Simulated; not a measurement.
# Th2Te2, PBE: a self-consistent calculation at fixed positions

Program: an electronic-structure code (development build), plane waves with its own PAW datasets. The cell is strained, with displaced atoms. It was generated, and needn't be a real material.

## Input

Lengths are in Å, energies in eV and positions fractional. Keys for the starting density, mixing and convergence are left out.

```yaml
crystal:
  lattice:
    - [7.500512, 0.006017, 0.012326]
    - [0.003008, 3.781737, 0.009041]
    - [0.006163, 0.009041, 3.772505]
  atoms:
    - { symbol: Th, position: [0.008915, 0.021498, 0.038421] }
    - { symbol: Th, position: [0.473157, 0.042642, 0.998446] }
    - { symbol: Te, position: [0.240896, 0.508286, 0.512115] }
    - { symbol: Te, position: [0.761393, 0.531651, 0.493384] }
kpoints:
  mp_grid: { grid: [3, 5, 5], shift: [0.5, 0.5, 0.0] }
magnetization:
  spin_polarized: false
scf:
  occupations: { method: gaussian, width: 0.1227 }
  lower_state_search: "off"
hamiltonian:
  pseudopotentials: { kind: paw }
  xc: pbe
basis:
  ecutwfc: 420
```

## Result

- Free energy: -40431.0134 eV per cell, -10107.7533 eV per atom (its zero depends on the PAW datasets)
- Energy extrapolated to zero smearing: -40431.0069 eV per cell
- Valence electrons: 56
- k-points at the start of the run: 38
- Spin: not polarised

Electrons near each atom are the smooth valence density's integral over a sphere (radii in Å: Th 1.40, Te 1.40). The spheres may overlap, only waves up to 11 Å⁻¹ are summed, and the values aren't ionic charges.

| Atom | Electrons |
|---|---|
| Th 1 | 8.67 |
| Th 2 | 8.62 |
| Te 3 | 14.38 |
| Te 4 | 14.26 |

Long-wave Fourier components of the smooth valence density, as its integral over the cell times exp(-iG·r), in electrons:

| h k l | d, Å | Re | Im |
|---|---|---|---|
| 1 0 0 | 7.500 | 2.01 | -2.22 |
| 0 1 0 | 3.782 | -11.0 | 0.49 |
| 0 0 1 | 3.772 | -11.2 | -0.94 |
| 2 0 0 | 3.750 | -11.2 | 1.58 |
| 1 1 0 | 3.379 | -2.89 | -0.12 |
| 1 -1 0 | 3.375 | 0.68 | -1.69 |
| 1 0 1 | 3.375 | -0.22 | -2.31 |
| 1 0 -1 | 3.366 | -2.54 | 0.04 |
| 0 1 1 | 2.677 | 22.2 | -4.21 |
| 2 1 0 | 2.665 | 21.9 | -2.79 |
| 0 1 -1 | 2.664 | 22.1 | -2.27 |
| 2 0 1 | 2.664 | 22.0 | -0.55 |
| 2 -1 0 | 2.661 | 21.8 | 3.54 |
| 2 0 -1 | 2.655 | 21.8 | 1.31 |

This state isn't known to be the ground state.
